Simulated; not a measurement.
# Br6PtCs2, r2SCAN with spin-orbit coupling: a self-consistent calculation at fixed positions

Program: an electronic-structure code (development build), plane waves with its own PAW datasets. The cell is a known structure type with other elements put in, then strained and with its atoms displaced. It was generated, and needn't be a real material.

## Input

Lengths are in Å, energies in eV and positions fractional. Keys for the starting density, mixing and convergence are left out.

```yaml
crystal:
  lattice:
    - [0.027263, 5.289595, 5.295021]
    - [5.388567, -0.028506, 5.35079]
    - [5.315797, 5.272593, 0.044265]
  atoms:
    - { symbol: Br, position: [0.750831, 0.246806, 0.244578] }
    - { symbol: Br, position: [0.24821, 0.767896, 0.227433] }
    - { symbol: Br, position: [0.253876, 0.753168, 0.753765] }
    - { symbol: Br, position: [0.736441, 0.227825, 0.789828] }
    - { symbol: Br, position: [0.233361, 0.25796, 0.740575] }
    - { symbol: Br, position: [0.746432, 0.774653, 0.228741] }
    - { symbol: Pt, position: [0.003161, 0.993029, 0.008982] }
    - { symbol: Cs, position: [0.231859, 0.229395, 0.276032] }
    - { symbol: Cs, position: [0.722824, 0.770809, 0.751024] }
kpoints:
  mp_grid: { grid: [3, 3, 3], shift: [0.0, 0.5, 0.0] }
magnetization:
  noncollinear: true
  spin_orbit: true
scf:
  occupations: { method: fermi_dirac }
hamiltonian:
  pseudopotentials: { kind: paw_fr }
  xc: r2scan
basis:
  ecutwfc: 500
```

## Result

- Free energy: -40605.2792 eV per cell, -4511.6977 eV per atom (its zero depends on the PAW datasets)
- Energy extrapolated to zero smearing: -40605.2774 eV per cell
- Valence electrons: 78
- k-points at the start of the run: 14
- Spin: spinor wavefunctions, with every site's spin moment under 0.01 μB

Electrons near each atom are the smooth valence density's integral over a sphere (radii in Å: Br 1.40, Pt 1.40, Cs 1.40). The spheres may overlap, only waves up to 11 Å⁻¹ are summed, and the values aren't ionic charges.

| Atom | Electrons |
|---|---|
| Br 1 | 6.04 |
| Br 2 | 6.12 |
| Br 3 | 6.03 |
| Br 4 | 6.06 |
| Br 5 | 6.04 |
| Br 6 | 6.08 |
| Pt 7 | 16.76 |
| Cs 8 | 6.69 |
| Cs 9 | 6.69 |

Long-wave Fourier components of the smooth valence density, as its integral over the cell times exp(-iG·r), in electrons:

| h k l | d, Å | Re | Im |
|---|---|---|---|
| 0 1 0 | 6.193 | 19.7 | 0.60 |
| 1 1 1 | 6.149 | 17.0 | -0.48 |
| 1 0 0 | 6.107 | 15.2 | -0.35 |
| 0 0 1 | 6.082 | 17.5 | -0.82 |
| 0 1 1 | 5.338 | 13.4 | 0.30 |
| 1 1 0 | 5.300 | 13.4 | -0.44 |
| 1 0 1 | 5.295 | 13.3 | -0.20 |
| 1 2 1 | 3.797 | 13.2 | 1.24 |
| 1 -1 0 | 3.775 | 12.9 | 1.54 |
| 0 1 -1 | 3.750 | 13.5 | 3.02 |
| 1 1 2 | 3.743 | 13.2 | 0.21 |
| 2 1 1 | 3.742 | 13.0 | -0.56 |
| 1 0 -1 | 3.726 | 12.6 | 3.58 |
| 0 2 1 | 3.239 | 10.6 | 0.40 |

This state isn't known to be the ground state.
